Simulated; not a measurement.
# Sr2H2Br2, PBEsol: a self-consistent calculation at fixed positions

Program: an electronic-structure code (development build), plane waves with its own PAW datasets. The cell matches entry 9009182 of the Crystallography Open Database, at 1.038 times its volume per atom.

## Input

Lengths are in Å, energies in eV and positions fractional. Keys for the starting density, mixing and convergence are left out.

```yaml
crystal:
  lattice:
    - [4.307102, 0.0, 0.0]
    - [0.0, 4.307102, 0.0]
    - [0.0, 0.0, 7.381]
  atoms:
    - { symbol: Sr, position: [0.0, 0.5, 0.155] }
    - { symbol: Sr, position: [0.5, 0.0, 0.845] }
    - { symbol: H, position: [0.0, 0.0, 0.0] }
    - { symbol: H, position: [0.5, 0.5, 0.0] }
    - { symbol: Br, position: [0.0, 0.5, 0.68] }
    - { symbol: Br, position: [0.5, 0.0, 0.32] }
kpoints:
  mp_grid: { grid: [4, 4, 3], shift: [0.5, 0.5, 0.5] }
magnetization:
  spin_polarized: false
scf:
  occupations: { method: fermi_dirac }
  lower_state_search: "off"
hamiltonian:
  pseudopotentials: { kind: paw }
  xc: pbesol
basis:
  ecutwfc: 420
```

## Result

- Free energy: -12496.9945 eV per cell, -2082.8324 eV per atom (its zero depends on the PAW datasets)
- Energy extrapolated to zero smearing: -12496.9945 eV per cell
- Valence electrons: 36
- k-points at the start of the run: 6
- Spin: not polarised

Electrons near each atom are the smooth valence density's integral over a sphere (radii in Å: Sr 1.40, H 0.66, Br 1.40). The spheres may overlap, only waves up to 11 Å⁻¹ are summed, and the values aren't ionic charges.

| Atom | Electrons |
|---|---|
| Sr 1 | 8.02 |
| Sr 2 | 8.02 |
| H 3 | 0.66 |
| H 4 | 0.66 |
| Br 5 | 6.08 |
| Br 6 | 6.08 |

Long-wave Fourier components of the smooth valence density, as its integral over the cell times exp(-iG·r), in electrons:

| h k l | d, Å | Re | Im |
|---|---|---|---|
| 0 0 1 | 7.381 | 6.32 | 0.00 |
| 0 1 1 | 3.720 | 0.00 | 2.23 |
| 0 1 -1 | 3.720 | 0.00 | -2.23 |
| 1 0 1 | 3.720 | 0.00 | -2.23 |
| 1 0 -1 | 3.720 | 0.00 | 2.23 |
| 0 0 2 | 3.691 | -7.35 | 0.00 |
| 1 1 0 | 3.046 | -13.6 | 0.00 |
| 1 -1 0 | 3.046 | -13.6 | 0.00 |
| 1 1 1 | 2.815 | -1.17 | 0.00 |
| 1 1 -1 | 2.815 | -1.17 | 0.00 |
| 1 -1 1 | 2.815 | -1.17 | 0.00 |
| 1 -1 -1 | 2.815 | -1.17 | 0.00 |
| 0 1 2 | 2.803 | 0.00 | 11.8 |
| 0 1 -2 | 2.803 | 0.00 | -11.8 |

This state isn't known to be the ground state.
